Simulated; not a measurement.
# Nb6Mn6Si6, PBE: a self-consistent calculation at fixed positions

Program: an electronic-structure code (development build), plane waves with its own PAW datasets. The cell is a slab in vacuum. It was generated, and needn't be a real material.

## Input

Lengths are in Å, energies in eV and positions fractional. Keys for the starting density, mixing and convergence are left out.

```yaml
crystal:
  lattice:
    - [6.354784, 0.0, 0.0]
    - [3.145531, 6.573133, 0.0]
    - [0.0, 0.0, 18.432405]
  atoms:
    - { symbol: Nb, position: [0.02233, 0.503625, 0.032912] }
    - { symbol: Nb, position: [0.192531, 0.208179, 0.199909] }
    - { symbol: Nb, position: [0.535221, 0.776326, 0.105635] }
    - { symbol: Nb, position: [0.653395, 0.516963, 0.268038] }
    - { symbol: Nb, position: [0.587973, 0.39588, 0.01896] }
    - { symbol: Nb, position: [0.743555, 0.094412, 0.165499] }
    - { symbol: Mn, position: [0.081923, 0.125744, 0.066261] }
    - { symbol: Mn, position: [0.213917, 0.820188, 0.23154] }
    - { symbol: Mn, position: [0.787246, 0.953438, 0.02073] }
    - { symbol: Mn, position: [0.940519, 0.645826, 0.197382] }
    - { symbol: Mn, position: [0.391553, 0.468201, 0.148083] }
    - { symbol: Mn, position: [0.508619, 0.202453, 0.312919] }
    - { symbol: Si, position: [0.790983, 0.417917, 0.129749] }
    - { symbol: Si, position: [0.925935, 0.136367, 0.299707] }
    - { symbol: Si, position: [0.425532, 0.17309, 0.093737] }
    - { symbol: Si, position: [0.555602, 0.885789, 0.240465] }
    - { symbol: Si, position: [0.116572, 0.795914, 0.101537] }
    - { symbol: Si, position: [0.215443, 0.512576, 0.267822] }
kpoints:
  mp_grid: { grid: [3, 3, 1], shift: [0.0, 0.0, 0.0] }
magnetization:
  spin_polarized: false
scf:
  occupations: { method: fermi_dirac }
  lower_state_search: "off"
hamiltonian:
  pseudopotentials: { kind: paw }
  xc: pbe
basis:
  ecutwfc: 420
```

## Result

- Free energy: -54513.3663 eV per cell, -3028.5204 eV per atom (its zero depends on the PAW datasets)
- Energy extrapolated to zero smearing: -54512.9499 eV per cell
- Valence electrons: 192
- k-points at the start of the run: 5
- Spin: not polarised

Electrons near each atom are the smooth valence density's integral over a sphere (radii in Å: Nb 1.40, Mn 1.40, Si 1.40). The spheres may overlap, only waves up to 11 Å⁻¹ are summed, and the values aren't ionic charges.

| Atom | Electrons |
|---|---|
| Nb 1 | 11.16 |
| Nb 2 | 11.49 |
| Nb 3 | 11.37 |
| Nb 4 | 11.26 |
| Nb 5 | 11.25 |
| Nb 6 | 11.53 |
| Mn 7 | 14.69 |
| Mn 8 | 14.73 |
| Mn 9 | 14.32 |
| Mn 10 | 15.02 |
| Mn 11 | 15.07 |
| Mn 12 | 14.35 |
| Si 13 | 4.13 |
| Si 14 | 3.27 |
| Si 15 | 4.20 |
| Si 16 | 3.72 |
| Si 17 | 3.74 |
| Si 18 | 3.97 |

Long-wave Fourier components of the smooth valence density, as the integral over the cell of the density times exp(-iG·r), in electrons:

| h k l | d, Å | Re | Im |
|---|---|---|---|
| 0 0 1 | 18.432 | 89.7 | -129 |
| 0 0 2 | 9.216 | -25.4 | -72.1 |
| 0 1 0 | 6.573 | -5.11 | -10.9 |
| 0 1 1 | 6.191 | -5.13 | 4.29 |
| 0 1 -1 | 6.191 | 3.17 | -6.67 |
| 0 0 3 | 6.144 | -2.13 | -1.32 |
| 1 0 0 | 5.732 | -4.18 | 5.29 |
| 1 1 0 | 5.710 | 8.22 | 15.3 |
| 1 0 1 | 5.474 | 5.07 | 16.0 |
| 1 0 -1 | 5.474 | 16.5 | 0.05 |
| 1 1 1 | 5.455 | 10.9 | -2.07 |
| 1 1 -1 | 5.455 | -5.51 | 9.53 |
| 0 1 2 | 5.351 | 14.2 | -4.35 |
| 0 1 -2 | 5.351 | -0.05 | -9.45 |

This state isn't known to be the ground state. Spin polarisation was switched off, and a magnetic state may lie much lower.
